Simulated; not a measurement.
# NaBr6YCs2, r2SCAN: a self-consistent calculation at fixed positions

Program: an electronic-structure code (development build), plane waves with its own PAW datasets. The cell is strained, with displaced atoms. It was generated, and needn't be a real material.

## Input

Lengths are in Å, energies in eV and positions fractional. Keys for the starting density, mixing and convergence are left out.

```yaml
crystal:
  lattice:
    - [-0.040551, 5.500639, 5.534154]
    - [5.43536, -0.07171, 5.565313]
    - [5.401625, 5.498063, -0.037975]
  atoms:
    - { symbol: Na, position: [0.503545, 0.500368, 0.498494] }
    - { symbol: Br, position: [0.757828, 0.239448, 0.244063] }
    - { symbol: Br, position: [0.246446, 0.756367, 0.238239] }
    - { symbol: Br, position: [0.23983, 0.75695, 0.763581] }
    - { symbol: Br, position: [0.75707, 0.239392, 0.753155] }
    - { symbol: Br, position: [0.240433, 0.238817, 0.756983] }
    - { symbol: Br, position: [0.76003, 0.759594, 0.240532] }
    - { symbol: "Y", position: [0.995524, 0.000647, 0.999463] }
    - { symbol: Cs, position: [0.255963, 0.242952, 0.246554] }
    - { symbol: Cs, position: [0.757428, 0.750526, 0.748171] }
kpoints:
  mp_grid: { grid: [3, 3, 3], shift: [0.0, 0.0, 0.0] }
magnetization:
  spin_polarized: false
scf:
  occupations: { method: fermi_dirac, width: 0.1104 }
  lower_state_search: "off"
hamiltonian:
  pseudopotentials: { kind: paw }
  xc: r2scan
basis:
  ecutwfc: 500
```

## Result

- Free energy: -33498.0185 eV per cell, -3349.8018 eV per atom (its zero depends on the PAW datasets)
- Energy extrapolated to zero smearing: -33498.0185 eV per cell
- Valence electrons: 80
- k-points at the start of the run: 14
- Spin: not polarised

Electrons near each atom are the smooth valence density's integral over a sphere (radii in Å: Na 1.40, Br 1.40, Y 1.40, Cs 1.40). The spheres may overlap, only waves up to 11 Å⁻¹ are summed, and the values aren't ionic charges.

| Atom | Electrons |
|---|---|
| Na 1 | 8.29 |
| Br 2 | 6.20 |
| Br 3 | 6.18 |
| Br 4 | 6.20 |
| Br 5 | 6.18 |
| Br 6 | 6.18 |
| Br 7 | 6.19 |
| Y 8 | 8.97 |
| Cs 9 | 6.67 |
| Cs 10 | 6.67 |

Long-wave Fourier components of the smooth valence density, as its integral over the cell times exp(-iG·r), in electrons:

| h k l | d, Å | Re | Im |
|---|---|---|---|
| 0 1 0 | 6.419 | 3.10 | 0.01 |
| 1 0 0 | 6.372 | 2.55 | 0.40 |
| 0 0 1 | 6.366 | 2.66 | -0.04 |
| 1 1 1 | 6.309 | 2.13 | 0.36 |
| 1 1 0 | 5.568 | 14.9 | 0.47 |
| 1 0 1 | 5.535 | 14.8 | 0.19 |
| 0 1 1 | 5.438 | 14.8 | 0.32 |
| 0 1 -1 | 3.950 | 14.6 | 0.34 |
| 1 -1 0 | 3.906 | 14.5 | -0.31 |
| 2 1 1 | 3.901 | 14.5 | -0.55 |
| 1 0 -1 | 3.893 | 14.5 | -1.10 |
| 1 2 1 | 3.888 | 14.5 | 0.34 |
| 1 1 2 | 3.853 | 14.4 | 0.20 |
| 1 2 0 | 3.363 | -1.91 | 0.32 |

This state isn't known to be the ground state.
